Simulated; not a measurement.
# SrCr4, r2SCAN with spin-orbit coupling: a self-consistent calculation at fixed positions

Program: an electronic-structure code (development build), plane waves with its own PAW datasets. The cell is a known structure type with other elements put in, at an estimated volume. It was generated, and needn't be a real material.

## Input

Lengths are in Å, energies in eV and positions fractional. Keys for the starting density, mixing and convergence are left out.

```yaml
crystal:
  lattice:
    - [0.0, 4.161916, 0.0]
    - [4.161916, 0.0, 0.0]
    - [2.080958, 2.080958, -5.020614]
  atoms:
    - { symbol: Sr, position: [0.0, 0.0, 0.0] }
    - { symbol: Cr, position: [0.75, 0.25, 0.5], spin: 3, spin_axis: [0.0, 1.0, 0.0] }
    - { symbol: Cr, position: [0.25, 0.75, 0.5], spin: 3, spin_axis: [0.0, 1.0, 0.0] }
    - { symbol: Cr, position: [0.38299, 0.38299, 0.23402], spin: 3, spin_axis: [0.0, 1.0, 0.0] }
    - { symbol: Cr, position: [0.61701, 0.61701, 0.76598], spin: 3, spin_axis: [0.0, 1.0, 0.0] }
kpoints:
  mp_grid: { grid: [5, 5, 4], shift: [0.5, 0.5, 0.5] }
magnetization:
  noncollinear: true
  spin_orbit: true
scf:
  occupations: { method: fermi_dirac, width: 0.1187 }
hamiltonian:
  pseudopotentials: { kind: paw_fr }
  xc: r2scan
basis:
  ecutwfc: 500
```

## Result

- Free energy: -17073.9812 eV per cell, -3414.7962 eV per atom (its zero depends on the PAW datasets)
- Energy extrapolated to zero smearing: -17073.9260 eV per cell
- Valence electrons: 66
- k-points at the start of the run: 50
- Spin: spinor wavefunctions
- Total spin moment of the cell: about (0.0, -0.4, 0.0) μB

Electrons near each atom are the smooth valence density's integral over a sphere (radii in Å: Sr 1.40, Cr 1.40). The spheres may overlap, only waves up to 11 Å⁻¹ are summed, and the values aren't ionic charges. The spin moments are the program's own, under a smooth weight round each atom that overlaps its neighbours', so an atom can show some of a neighbour's spin and they needn't add up to the total.

| Atom | Electrons | Spin moment (x, y, z), μB |
|---|---|---|
| Sr 1 | 8.22 | 0.00, 0.01, 0.00 |
| Cr 2 | 13.45 | 0.00, 2.71, 0.00 |
| Cr 3 | 13.45 | 0.00, 2.71, 0.00 |
| Cr 4 | 13.60 | 0.00, -2.95, 0.00 |
| Cr 5 | 13.60 | 0.00, -2.95, 0.00 |

Long-wave Fourier components of the smooth valence density, as its integral over the cell times exp(-iG·r), in electrons:

| h k l | d, Å | Re | Im |
|---|---|---|---|
| 0 0 1 | 5.021 | -14.4 | 0.00 |
| 0 1 0 | 3.845 | -10.0 | 0.00 |
| 0 1 1 | 3.845 | -10.0 | 0.00 |
| 1 0 0 | 3.845 | -10.0 | 0.00 |
| 1 0 1 | 3.845 | -10.0 | 0.00 |
| 1 1 1 | 2.943 | 4.56 | 0.00 |
| 1 -1 0 | 2.943 | 4.56 | 0.00 |
| 0 1 2 | 2.608 | 14.1 | 0.00 |
| 0 1 -1 | 2.608 | 14.1 | 0.00 |
| 1 0 2 | 2.608 | 14.1 | 0.00 |
| 1 0 -1 | 2.608 | 14.1 | 0.00 |
| 1 1 0 | 2.539 | 21.8 | 0.00 |
| 1 1 2 | 2.539 | 21.8 | 0.00 |
| 1 -1 1 | 2.539 | 21.8 | 0.00 |

This state isn't known to be the ground state.
